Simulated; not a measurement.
# AlSn7O16, r2SCAN: a self-consistent calculation at fixed positions

Program: an electronic-structure code (development build), plane waves with its own PAW datasets. The cell is a crystal's, with a point defect. It was generated, and needn't be a real material.

## Input

Lengths are in Å, energies in eV and positions fractional. Keys for the starting density, mixing and convergence are left out.

```yaml
crystal:
  lattice:
    - [4.70936873, 4.70936873, 0.0]
    - [-4.70936873, 4.70936873, 0.0]
    - [0.0, 0.0, 6.21636673]
  atoms:
    - { symbol: Al, position: [0.0, 0.0, 0.0] }
    - { symbol: Sn, position: [0.0, 0.0, 0.5] }
    - { symbol: Sn, position: [0.5, 0.5, 0.0] }
    - { symbol: Sn, position: [0.5, 0.5, 0.5] }
    - { symbol: Sn, position: [0.5, 0.0, 0.25] }
    - { symbol: Sn, position: [0.5, 0.0, 0.75] }
    - { symbol: Sn, position: [0.0, 0.5, 0.25] }
    - { symbol: Sn, position: [0.0, 0.5, 0.75] }
    - { symbol: O, position: [0.304, 0.0, 0.0], spin: 0.1667 }
    - { symbol: O, position: [0.304, 0.0, 0.5] }
    - { symbol: O, position: [0.804, 0.5, 0.0] }
    - { symbol: O, position: [0.804, 0.5, 0.5] }
    - { symbol: O, position: [0.696, 0.0, 0.0], spin: 0.1667 }
    - { symbol: O, position: [0.696, 0.0, 0.5] }
    - { symbol: O, position: [0.196, 0.5, 0.0] }
    - { symbol: O, position: [0.196, 0.5, 0.5] }
    - { symbol: O, position: [0.5, 0.696, 0.25] }
    - { symbol: O, position: [0.5, 0.696, 0.75] }
    - { symbol: O, position: [0.0, 0.196, 0.25], spin: 0.1667 }
    - { symbol: O, position: [0.0, 0.196, 0.75], spin: 0.1667 }
    - { symbol: O, position: [0.5, 0.304, 0.25] }
    - { symbol: O, position: [0.5, 0.304, 0.75] }
    - { symbol: O, position: [0.0, 0.804, 0.25], spin: 0.1667 }
    - { symbol: O, position: [0.0, 0.804, 0.75], spin: 0.1667 }
kpoints:
  mp_grid: { grid: [3, 3, 3], shift: [0.5, 0.5, 0.5] }
magnetization:
  spin_polarized: true
scf:
  occupations: { method: gaussian, width: 0.0151 }
hamiltonian:
  pseudopotentials: { kind: paw }
  xc: r2scan
basis:
  ecutwfc: 500
```

## Result

- Free energy: -51911.6839 eV per cell, -2162.9868 eV per atom (its zero depends on the PAW datasets)
- Energy extrapolated to zero smearing: -51911.6834 eV per cell
- Valence electrons: 197
- k-points at the start of the run: 8
- Spin: collinear
- Total spin moment of the cell: about 0.3 μB

Electrons near each atom are the smooth valence density's integral over a sphere (radii in Å: Al 1.40, Sn 1.40, O 0.95). The spheres may overlap, only waves up to 11 Å⁻¹ are summed, and the values aren't ionic charges. The spin moments are the program's own, from other spheres that don't overlap.

| Atom | Electrons | Spin moment, μB |
|---|---|---|
| Al 1 | 2.64 | 0.00 |
| Sn 2 | 12.86 | 0.00 |
| Sn 3 | 12.87 | 0.00 |
| Sn 4 | 12.87 | 0.00 |
| Sn 5 | 12.87 | 0.00 |
| Sn 6 | 12.87 | 0.00 |
| Sn 7 | 12.87 | 0.00 |
| Sn 8 | 12.87 | 0.00 |
| O 9 | 5.78 | 0.07 |
| O 10 | 5.85 | 0.01 |
| O 11 | 5.85 | 0.00 |
| O 12 | 5.85 | 0.00 |
| O 13 | 5.78 | 0.07 |
| O 14 | 5.85 | 0.01 |
| O 15 | 5.85 | 0.00 |
| O 16 | 5.85 | 0.00 |
| O 17 | 5.85 | 0.00 |
| O 18 | 5.85 | 0.00 |
| O 19 | 5.79 | 0.05 |
| O 20 | 5.79 | 0.05 |
| O 21 | 5.85 | 0.00 |
| O 22 | 5.85 | 0.00 |
| O 23 | 5.79 | 0.05 |
| O 24 | 5.79 | 0.05 |

Long-wave Fourier components of the smooth valence density, as its integral over the cell times exp(-iG·r), in electrons:

| h k l | d, Å | Re | Im |
|---|---|---|---|
| 0 1 0 | 6.660 | -10.0 | 0.00 |
| 1 0 0 | 6.660 | -9.98 | 0.00 |
| 0 0 1 | 6.216 | -9.89 | 0.00 |
| 1 1 0 | 4.709 | -9.28 | 0.00 |
| 1 -1 0 | 4.709 | -9.28 | 0.00 |
| 0 1 1 | 4.544 | -9.17 | 0.00 |
| 0 1 -1 | 4.544 | -9.17 | 0.00 |
| 1 0 1 | 4.544 | -9.18 | 0.00 |
| 1 0 -1 | 4.544 | -9.18 | 0.00 |
| 1 1 1 | 3.754 | -8.57 | 0.00 |
| 1 1 -1 | 3.754 | -8.57 | 0.00 |
| 1 -1 1 | 3.754 | -8.57 | 0.00 |
| 1 -1 -1 | 3.754 | -8.57 | 0.00 |
| 0 2 0 | 3.330 | 69.6 | 0.00 |

This state isn't known to be the ground state.
